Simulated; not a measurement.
# K4Se4Sc2, r2SCAN: a self-consistent calculation at fixed positions

Program: an electronic-structure code (development build), plane waves with its own PAW datasets. The cell is a known structure type with other elements put in, at an estimated volume. It was generated, and needn't be a real material.

## Input

Lengths are in Å, energies in eV and positions fractional. Keys for the starting density, mixing and convergence are left out.

```yaml
crystal:
  lattice:
    - [0.0, 0.0, 6.454021]
    - [7.181601, 0.0, 0.0]
    - [3.590801, 6.610861, -3.22701]
  atoms:
    - { symbol: K, position: [0.14639, 0.19291, 0.29278] }
    - { symbol: K, position: [0.85361, 0.80709, 0.70722] }
    - { symbol: K, position: [0.35361, 0.48569, 0.70722] }
    - { symbol: K, position: [0.64639, 0.51431, 0.29278] }
    - { symbol: Se, position: [0.89408, 0.30419, 0.78816] }
    - { symbol: Se, position: [0.10592, 0.69581, 0.21184] }
    - { symbol: Se, position: [0.60592, 0.09235, 0.21184] }
    - { symbol: Se, position: [0.39408, 0.90765, 0.78816] }
    - { symbol: Sc, position: [0.25, 0.0, 0.0] }
    - { symbol: Sc, position: [0.75, 0.0, 0.0] }
kpoints:
  mp_grid: { grid: [3, 3, 3], shift: [0.0, 0.0, 0.5] }
magnetization:
  spin_polarized: false
scf:
  occupations: { method: fermi_dirac }
  lower_state_search: "off"
hamiltonian:
  pseudopotentials: { kind: paw }
  xc: r2scan
basis:
  ecutwfc: 500
```

## Result

- Free energy: -32377.6396 eV per cell, -3237.7640 eV per atom (its zero depends on the PAW datasets)
- Energy extrapolated to zero smearing: -32377.5266 eV per cell
- Valence electrons: 122
- k-points at the start of the run: 8
- Spin: not polarised

Electrons near each atom are the smooth valence density's integral over a sphere (radii in Å: K 1.40, Se 1.40, Sc 1.40). The spheres may overlap, only waves up to 11 Å⁻¹ are summed, and the values aren't ionic charges.

| Atom | Electrons |
|---|---|
| K 1 | 7.83 |
| K 2 | 7.83 |
| K 3 | 7.83 |
| K 4 | 7.83 |
| Se 5 | 15.19 |
| Se 6 | 15.19 |
| Se 7 | 15.19 |
| Se 8 | 15.19 |
| Sc 9 | 9.80 |
| Sc 10 | 9.80 |

Long-wave Fourier components of the smooth valence density, as its integral over the cell times exp(-iG·r), in electrons:

| h k l | d, Å | Re | Im |
|---|---|---|---|
| 0 0 1 | 6.611 | 25.0 | 0.00 |
| 0 1 0 | 6.311 | 23.8 | 0.00 |
| 0 1 1 | 6.311 | 23.8 | 0.00 |
| 1 1 1 | 3.884 | 26.8 | 0.00 |
| 1 -1 0 | 3.884 | -26.8 | 0.00 |
| 1 -1 -2 | 3.884 | 26.8 | 0.00 |
| 1 1 -1 | 3.884 | -26.8 | 0.00 |
| 0 1 2 | 3.756 | 20.1 | 0.00 |
| 0 1 -1 | 3.756 | 20.1 | 0.00 |
| 0 2 1 | 3.591 | -34.4 | 0.00 |
| 0 0 2 | 3.305 | -46.3 | 0.00 |
| 2 0 -1 | 3.227 | 54.1 | 0.00 |
| 0 2 0 | 3.155 | 7.12 | 0.00 |
| 0 2 2 | 3.155 | 7.12 | 0.00 |

This state isn't known to be the ground state.
